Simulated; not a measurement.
# O4Bi2K2, r2SCAN: a self-consistent calculation at fixed positions

Program: an electronic-structure code (development build), plane waves with its own PAW datasets. The cell is strained, with displaced atoms. It was generated, and needn't be a real material.

## Input

Lengths are in Å, energies in eV and positions fractional. Keys for the starting density, mixing and convergence are left out.

```yaml
crystal:
  lattice:
    - [3.936384, 3.96371, -0.019722]
    - [3.938162, -3.965472, 0.004773]
    - [3.447411, 0.014421, -4.96034]
  atoms:
    - { symbol: O, position: [0.513097, 0.909638, 0.734362] }
    - { symbol: O, position: [0.102824, 0.476082, 0.743155] }
    - { symbol: O, position: [0.448165, 0.085073, 0.278821] }
    - { symbol: O, position: [0.94683, 0.56897, 0.215636] }
    - { symbol: Bi, position: [0.136658, 0.846833, 0.780421] }
    - { symbol: Bi, position: [0.846869, 0.149549, 0.223193] }
    - { symbol: K, position: [0.596022, 0.383761, 0.751673] }
    - { symbol: K, position: [0.394623, 0.623526, 0.228792] }
kpoints:
  mp_grid: { grid: [4, 4, 4], shift: [0.0, 0.5, 0.0] }
magnetization:
  spin_polarized: false
scf:
  occupations: { method: fermi_dirac }
  lower_state_search: "off"
hamiltonian:
  pseudopotentials: { kind: paw }
  xc: r2scan
basis:
  ecutwfc: 500
```

## Result

- Free energy: -30181.5663 eV per cell, -3772.6958 eV per atom (its zero depends on the PAW datasets)
- Energy extrapolated to zero smearing: -30181.5663 eV per cell
- Valence electrons: 72
- k-points at the start of the run: 32
- Spin: not polarised

Electrons near each atom are the smooth valence density's integral over a sphere (radii in Å: O 0.95, Bi 1.40, K 1.40). The spheres may overlap, only waves up to 11 Å⁻¹ are summed, and the values aren't ionic charges.

| Atom | Electrons |
|---|---|
| O 1 | 5.67 |
| O 2 | 5.59 |
| O 3 | 5.61 |
| O 4 | 5.60 |
| Bi 5 | 12.90 |
| Bi 6 | 12.63 |
| K 7 | 7.88 |
| K 8 | 7.92 |

Long-wave Fourier components of the smooth valence density, as the integral over the cell of the density times exp(-iG·r), in electrons:

| h k l | d, Å | Re | Im |
|---|---|---|---|
| 0 1 0 | 5.017 | 1.90 | 2.08 |
| 1 0 0 | 4.998 | 1.49 | -2.52 |
| 0 0 1 | 4.954 | 4.42 | 0.25 |
| 1 0 1 | 4.730 | 15.9 | -0.18 |
| 0 1 1 | 4.713 | -11.5 | 0.53 |
| 1 -1 0 | 3.965 | -18.3 | -0.78 |
| 1 1 1 | 3.919 | 4.08 | 1.08 |
| 1 1 0 | 3.229 | 9.50 | 2.64 |
| 1 -1 1 | 3.105 | 12.4 | 0.48 |
| 1 -1 -1 | 3.086 | -13.0 | -0.54 |
| 1 1 2 | 2.938 | -8.92 | -1.78 |
| 0 1 -1 | 2.937 | 7.03 | 1.95 |
| 1 0 -1 | 2.925 | -5.27 | 0.64 |
| 2 0 1 | 2.787 | 32.0 | 1.46 |

This state isn't known to be the ground state.
